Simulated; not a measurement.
# NaPb3TlSc3B, a composed functional: a self-consistent calculation at fixed positions

Program: an electronic-structure code (development build), plane waves with its own PAW datasets. The cell is a stack of two films. It was generated, and needn't be a real material.

## Input

Lengths are in Å, energies in eV and positions fractional. Keys for the starting density, mixing and convergence are left out.

```yaml
crystal:
  lattice:
    - [4.694565, -0.006616, 0.043932]
    - [-0.006616, 4.681882, -0.006789]
    - [0.094426, -0.014593, 10.386267]
  atoms:
    - { symbol: Na, position: [0.592261, 0.929624, 0.135891] }
    - { symbol: Pb, position: [0.167681, 0.498034, 0.13967] }
    - { symbol: Pb, position: [0.563949, 0.449684, 0.381571] }
    - { symbol: Pb, position: [0.137803, 0.941933, 0.382807] }
    - { symbol: Tl, position: [0.37119, 0.023863, 0.857804] }
    - { symbol: Sc, position: [0.855089, 0.975529, 0.661275] }
    - { symbol: Sc, position: [0.831897, 0.496622, 0.857678] }
    - { symbol: Sc, position: [0.337808, 0.51238, 0.668156] }
    - { symbol: B, position: [0.875641, 0.512225, 0.670132] }
kpoints:
  mp_grid: { grid: [4, 4, 2], shift: [0.0, 0.0, 0.0] }
magnetization:
  spin_polarized: false
scf:
  occupations: { method: methfessel_paxton, width: 0.0317 }
  lower_state_search: "off"
hamiltonian:
  pseudopotentials: { kind: paw }
  xc: { exchange: pbe, correlation: vwn5 }
basis:
  ecutwfc: 420
```

## Result

- Free energy: -55685.8411 eV per cell, -6187.3157 eV per atom (its zero depends on the PAW datasets)
- Energy extrapolated to zero smearing: -55685.8411 eV per cell
- Valence electrons: 100
- k-points at the start of the run: 20
- Spin: not polarised

Electrons near each atom are the smooth valence density's integral over a sphere (radii in Å: Na 1.40, Pb 1.40, Tl 1.40, Sc 1.40, B 1.15). The spheres may overlap, only waves up to 11 Å⁻¹ are summed, and the values aren't ionic charges.

| Atom | Electrons |
|---|---|
| Na 1 | 8.32 |
| Pb 2 | 12.05 |
| Pb 3 | 12.09 |
| Pb 4 | 12.09 |
| Tl 5 | 11.45 |
| Sc 6 | 9.67 |
| Sc 7 | 9.81 |
| Sc 8 | 9.69 |
| B 9 | 3.09 |

Long-wave Fourier components of the smooth valence density, as its integral over the cell times exp(-iG·r), in electrons:

| h k l | d, Å | Re | Im |
|---|---|---|---|
| 0 0 1 | 10.385 | -3.13 | 3.61 |
| 0 0 2 | 5.192 | -15.2 | 4.58 |
| 1 0 0 | 4.694 | -4.20 | -7.53 |
| 0 1 0 | 4.682 | -4.99 | 4.16 |
| 1 0 1 | 4.307 | -9.07 | 2.11 |
| 0 1 -1 | 4.273 | -2.29 | -1.80 |
| 0 1 1 | 4.264 | 1.80 | 1.02 |
| 1 0 -1 | 4.248 | 5.17 | -3.58 |
| 1 0 2 | 3.514 | -0.19 | -4.51 |
| 0 1 -2 | 3.482 | -3.06 | -5.18 |
| 0 1 2 | 3.472 | 7.77 | 3.42 |
| 0 0 3 | 3.462 | -0.44 | -14.9 |
| 1 0 -2 | 3.451 | -0.61 | 4.79 |
| 1 -1 0 | 3.320 | 0.40 | -2.99 |

This state isn't known to be the ground state.
